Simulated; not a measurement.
# W4Se8, revPBE with spin-orbit coupling: a self-consistent calculation at fixed positions

Program: an electronic-structure code (development build), plane waves with its own PAW datasets. The cell is a known structure type with other elements put in, then strained and with its atoms displaced. It was generated, and needn't be a real material.

## Input

Lengths are in Å, energies in eV and positions fractional. Keys for the starting density, mixing and convergence are left out.

```yaml
crystal:
  lattice:
    - [5.902557, 0.169247, -0.002422]
    - [0.094187, 3.234625, -0.003627]
    - [-0.005424, -0.014596, 13.331809]
  atoms:
    - { symbol: W, position: [0.541481, 0.998277, 0.987102] }
    - { symbol: W, position: [0.466555, 0.495843, 0.484888] }
    - { symbol: W, position: [0.898666, 0.503318, 0.996421] }
    - { symbol: W, position: [0.101707, 0.998171, 0.498436] }
    - { symbol: Se, position: [0.290654, 0.501774, 0.092845] }
    - { symbol: Se, position: [0.699418, 0.999266, 0.597625] }
    - { symbol: Se, position: [0.35372, 0.980809, 0.348347] }
    - { symbol: Se, position: [0.642791, 0.491707, 0.846766] }
    - { symbol: Se, position: [0.848357, 0.501862, 0.390412] }
    - { symbol: Se, position: [0.150548, 0.993842, 0.888804] }
    - { symbol: Se, position: [0.797369, 0.007392, 0.136884] }
    - { symbol: Se, position: [0.203682, 0.489553, 0.640799] }
kpoints:
  mp_grid: { grid: [3, 6, 2], shift: [0.5, 0.0, 0.0] }
magnetization:
  noncollinear: true
  spin_orbit: true
scf:
  occupations: { method: fermi_dirac }
hamiltonian:
  pseudopotentials: { kind: paw_fr }
  xc: revpbe
basis:
  ecutwfc: 420
```

## Result

- Free energy: -85466.8306 eV per cell, -7122.2359 eV per atom (its zero depends on the PAW datasets)
- Energy extrapolated to zero smearing: -85466.7860 eV per cell
- Valence electrons: 184
- k-points at the start of the run: 20
- Spin: spinor wavefunctions, with every site's spin moment under 0.01 μB

Electrons near each atom are the smooth valence density's integral over a sphere (radii in Å: W 1.40, Se 1.40). The spheres may overlap, only waves up to 11 Å⁻¹ are summed, and the values aren't ionic charges.

| Atom | Electrons |
|---|---|
| W 1 | 12.71 |
| W 2 | 12.69 |
| W 3 | 12.70 |
| W 4 | 12.62 |
| Se 5 | 15.12 |
| Se 6 | 15.10 |
| Se 7 | 15.24 |
| Se 8 | 15.21 |
| Se 9 | 15.13 |
| Se 10 | 15.11 |
| Se 11 | 15.21 |
| Se 12 | 15.13 |

Long-wave Fourier components of the smooth valence density, as its integral over the cell times exp(-iG·r), in electrons:

| h k l | d, Å | Re | Im |
|---|---|---|---|
| 0 0 1 | 13.332 | 0.34 | 0.83 |
| 0 0 2 | 6.666 | 49.0 | 5.27 |
| 1 0 0 | 5.895 | -4.63 | 0.13 |
| 1 0 -1 | 5.393 | -0.38 | 9.28 |
| 1 0 1 | 5.390 | 2.03 | 8.42 |
| 0 0 3 | 4.444 | 1.29 | -1.69 |
| 1 0 -2 | 4.418 | 0.89 | 4.01 |
| 1 0 2 | 4.414 | 1.26 | -3.21 |
| 1 0 -3 | 3.550 | 0.14 | -8.87 |
| 1 0 3 | 3.547 | -0.80 | -9.17 |
| 0 0 4 | 3.333 | -46.5 | -7.56 |
| 0 1 0 | 3.231 | -0.07 | 0.41 |
| 0 1 -1 | 3.141 | -1.35 | 6.88 |
| 0 1 1 | 3.138 | 1.76 | -7.56 |

This state isn't known to be the ground state.
